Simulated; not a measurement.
# AgZn2Pr, PBE: a self-consistent calculation at fixed positions

Program: an electronic-structure code (development build), plane waves with its own PAW datasets. The cell is a known structure type with other elements put in, then strained and with its atoms displaced. It was generated, and needn't be a real material.

## Input

Lengths are in Å, energies in eV and positions fractional. Keys for the starting density, mixing and convergence are left out.

```yaml
crystal:
  lattice:
    - [-0.064203, 3.629107, 3.781124]
    - [3.620964, -0.01179, 3.728711]
    - [3.533519, 3.489249, 0.075656]
  atoms:
    - { symbol: Ag, position: [0.035446, 0.987106, 0.020872] }
    - { symbol: Zn, position: [0.201587, 0.279199, 0.296258] }
    - { symbol: Zn, position: [0.764255, 0.773847, 0.738454] }
    - { symbol: Pr, position: [0.508747, 0.54244, 0.441864] }
kpoints:
  mp_grid: { grid: [4, 4, 5], shift: [0.5, 0.0, 0.0] }
magnetization:
  spin_polarized: false
scf:
  occupations: { method: fermi_dirac }
  lower_state_search: "off"
hamiltonian:
  pseudopotentials: { kind: paw }
  xc: pbe
basis:
  ecutwfc: 420
```

## Result

- Free energy: -21163.0144 eV per cell, -5290.7536 eV per atom (its zero depends on the PAW datasets)
- Energy extrapolated to zero smearing: -21162.7482 eV per cell
- Valence electrons: 56
- k-points at the start of the run: 40
- Spin: not polarised

Electrons near each atom are the smooth valence density's integral over a sphere (radii in Å: Ag 1.40, Zn 1.40, Pr 1.40). The spheres may overlap, only waves up to 11 Å⁻¹ are summed, and the values aren't ionic charges.

| Atom | Electrons |
|---|---|
| Ag 1 | 17.93 |
| Zn 2 | 11.04 |
| Zn 3 | 11.05 |
| Pr 4 | 10.39 |

Long-wave Fourier components of the smooth valence density, as its integral over the cell times exp(-iG·r), in electrons:

| h k l | d, Å | Re | Im |
|---|---|---|---|
| 1 0 0 | 4.290 | 10.7 | -2.53 |
| 0 1 0 | 4.209 | 7.12 | 3.45 |
| 1 1 1 | 4.186 | 6.68 | -4.50 |
| 0 0 1 | 4.072 | 4.16 | -4.44 |
| 1 1 0 | 3.715 | 2.71 | -3.24 |
| 0 1 1 | 3.607 | 3.68 | 4.94 |
| 1 0 1 | 3.561 | 1.36 | -2.72 |
| 2 1 1 | 2.618 | 29.6 | -6.35 |
| 1 2 1 | 2.598 | 29.9 | -8.18 |
| 1 -1 0 | 2.590 | 29.4 | 1.65 |
| 1 0 -1 | 2.578 | 29.0 | 0.29 |
| 0 1 -1 | 2.527 | 29.0 | -1.03 |
| 1 1 2 | 2.482 | 27.7 | -6.64 |
| 2 1 0 | 2.252 | 0.76 | -2.44 |

This state isn't known to be the ground state.
